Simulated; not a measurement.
# Ag3Bi3Ir6Rh, PBE: a self-consistent calculation at fixed positions

Program: an electronic-structure code (development build), plane waves with its own PAW datasets. The cell is a crystal's, with a point defect. It was generated, and needn't be a real material.

## Input

Lengths are in Å, energies in eV and positions fractional. Keys for the starting density, mixing and convergence are left out.

```yaml
crystal:
  lattice:
    - [3.9692, 0.019271, 0.035996]
    - [-1.96791, 3.451697, -0.01735]
    - [0.169389, 0.003523, 18.792652]
  atoms:
    - { symbol: Ag, position: [0.997486, 0.008516, 0.002253] }
    - { symbol: Bi, position: [0.961495, 0.980129, 0.500806] }
    - { symbol: Ag, position: [0.314802, 0.677299, 0.675107] }
    - { symbol: Ag, position: [0.689601, 0.350198, 0.329508] }
    - { symbol: Bi, position: [0.326203, 0.671482, 0.163917] }
    - { symbol: Bi, position: [0.621185, 0.280505, 0.839002] }
    - { symbol: Ir, position: [0.996584, 0.985855, 0.251679] }
    - { symbol: Ir, position: [0.987913, 0.959227, 0.741227] }
    - { symbol: Ir, position: [0.340432, 0.664995, 0.930434] }
    - { symbol: Ir, position: [0.664204, 0.316057, 0.078297] }
    - { symbol: Ir, position: [0.368686, 0.683593, 0.406347] }
    - { symbol: Ir, position: [0.629575, 0.304567, 0.59617] }
    - { symbol: Rh, position: [0.030622, 0.942032, 0.885254] }
kpoints:
  mp_grid: { grid: [5, 5, 1], shift: [0.5, 0.5, 0.5] }
magnetization:
  spin_polarized: false
scf:
  occupations: { method: fermi_dirac }
  lower_state_search: "off"
hamiltonian:
  pseudopotentials: { kind: paw }
  xc: pbe
basis:
  ecutwfc: 420
```

## Result

- Free energy: -137960.0071 eV per cell, -10612.3082 eV per atom (its zero depends on the PAW datasets)
- Energy extrapolated to zero smearing: -137959.7497 eV per cell
- Valence electrons: 221
- k-points at the start of the run: 13
- Spin: not polarised

Electrons near each atom are the smooth valence density's integral over a sphere (radii in Å: Ag 1.40, Bi 1.40, Ir 1.40, Rh 1.40). The spheres may overlap, only waves up to 11 Å⁻¹ are summed, and the values aren't ionic charges.

| Atom | Electrons |
|---|---|
| Ag 1 | 18.60 |
| Bi 2 | 12.80 |
| Ag 3 | 18.32 |
| Ag 4 | 18.18 |
| Bi 5 | 12.90 |
| Bi 6 | 13.42 |
| Ir 7 | 15.78 |
| Ir 8 | 15.87 |
| Ir 9 | 16.40 |
| Ir 10 | 15.84 |
| Ir 11 | 15.73 |
| Ir 12 | 15.71 |
| Rh 13 | 17.66 |

Long-wave Fourier components of the smooth valence density, as its integral over the cell times exp(-iG·r), in electrons:

| h k l | d, Å | Re | Im |
|---|---|---|---|
| 0 0 1 | 18.790 | 15.6 | 10.4 |
| 0 0 2 | 9.395 | 0.00 | 13.5 |
| 0 0 3 | 6.263 | 19.5 | 10.8 |
| 0 0 4 | 4.698 | -11.6 | 7.34 |
| 0 0 5 | 3.758 | -14.4 | -4.50 |
| 0 1 0 | 3.461 | 17.1 | 7.88 |
| 1 0 0 | 3.457 | 8.17 | -0.35 |
| 1 -1 0 | 3.429 | 7.58 | -7.22 |
| 1 0 1 | 3.410 | 25.2 | 0.29 |
| 0 1 1 | 3.404 | 5.27 | 10.8 |
| 0 1 -1 | 3.404 | 22.1 | -10.6 |
| 1 0 -1 | 3.391 | 3.80 | -9.91 |
| 1 -1 1 | 3.382 | 12.9 | 2.06 |
| 1 -1 -1 | 3.364 | 10.3 | -8.75 |

This state isn't known to be the ground state.
